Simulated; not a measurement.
# Ge4Au4Dy4, a composed functional +U: a self-consistent calculation at fixed positions

Program: an electronic-structure code (development build), plane waves with its own PAW datasets. The cell is strained, with displaced atoms. It was generated, and needn't be a real material.

## Input

Lengths are in Å, energies in eV and positions fractional. Keys for the starting density, mixing and convergence are left out.

```yaml
crystal:
  lattice:
    - [6.7071, 3.914484, 0.155941]
    - [-2.205933, 3.862925, 0.038208]
    - [0.097248, 0.129031, 7.376252]
  atoms:
    - { symbol: Ge, position: [0.165063, 0.49986, 0.479729] }
    - { symbol: Ge, position: [0.662648, 0.999138, 0.483579] }
    - { symbol: Ge, position: [0.325439, 0.008944, 0.98006] }
    - { symbol: Ge, position: [0.835836, 0.490951, 0.974417] }
    - { symbol: Au, position: [0.174465, 0.487114, 0.049577] }
    - { symbol: Au, position: [0.662162, 0.001153, 0.046923] }
    - { symbol: Au, position: [0.338452, 0.004275, 0.540484] }
    - { symbol: Au, position: [0.832529, 0.504307, 0.539122] }
    - { symbol: Dy, position: [0.992351, 0.003624, 0.004885] }
    - { symbol: Dy, position: [0.496826, 0.506751, 6.4e-05] }
    - { symbol: Dy, position: [0.001149, 0.015368, 0.496185] }
    - { symbol: Dy, position: [0.494706, 0.496368, 0.50253] }
kpoints:
  mp_grid: { grid: [3, 4, 3], shift: [0.0, 0.5, 0.0] }
magnetization:
  spin_polarized: false
scf:
  occupations: { method: fermi_dirac }
hamiltonian:
  pseudopotentials: { kind: paw }
  xc: { exchange: { pbe: 0.72, b88: 0.28 }, correlation: pbesol }
  hubbard:
    projectors: all-electron-ortho-atomic
    sites: [{ species: Dy, l: f, u_eff: 5.22 }]
basis:
  ecutwfc: 420
```

## Result

- Free energy: -112400.6047 eV per cell, -9366.7171 eV per atom (its zero depends on the PAW datasets)
- Energy extrapolated to zero smearing: -112400.4777 eV per cell
- Valence electrons: 212
- k-points at the start of the run: 18
- Spin: not polarised

Electrons near each atom are the smooth valence density's integral over a sphere (radii in Å: Ge 1.40, Au 1.40, Dy 1.40). The spheres may overlap, only waves up to 11 Å⁻¹ are summed, and the values aren't ionic charges.

| Atom | Electrons |
|---|---|
| Ge 1 | 13.29 |
| Ge 2 | 13.27 |
| Ge 3 | 13.30 |
| Ge 4 | 13.24 |
| Au 5 | 18.26 |
| Au 6 | 18.24 |
| Au 7 | 18.29 |
| Au 8 | 18.25 |
| Dy 9 | 18.53 |
| Dy 10 | 18.56 |
| Dy 11 | 18.54 |
| Dy 12 | 18.60 |

Eigenvalues of the Hubbard occupation matrices (for one spin):

- Dy 9 4f: 0.01 0.01 0.96 0.98 0.98 0.99 0.99
- Dy 10 4f: 0.01 0.01 0.97 0.98 0.98 0.99 0.99
- Dy 11 4f: 0.01 0.01 0.97 0.97 0.99 0.99 0.99
- Dy 12 4f: 0.01 0.01 0.97 0.97 0.99 0.99 0.99

Long-wave Fourier components of the smooth valence density, as its integral over the cell times exp(-iG·r), in electrons:

| h k l | d, Å | Re | Im |
|---|---|---|---|
| 1 0 0 | 7.761 | -1.18 | -1.07 |
| 0 0 1 | 7.371 | -0.60 | -1.78 |
| 1 0 1 | 5.455 | -0.72 | -1.05 |
| 1 0 -1 | 5.241 | 1.13 | 0.95 |
| 0 1 0 | 4.448 | -0.02 | -4.17 |
| 2 0 0 | 3.880 | 9.10 | 2.70 |
| 1 1 0 | 3.874 | 7.14 | -0.89 |
| 1 -1 0 | 3.844 | 10.3 | 3.55 |
| 0 1 1 | 3.837 | 0.02 | -1.22 |
| 0 1 -1 | 3.780 | 0.48 | 0.43 |
| 0 0 2 | 3.686 | 147 | -18.3 |
| 2 0 1 | 3.492 | -19.1 | -6.78 |
| 1 1 1 | 3.479 | 18.1 | 7.66 |
| 1 -1 1 | 3.416 | 18.7 | 8.43 |

This state isn't known to be the ground state.
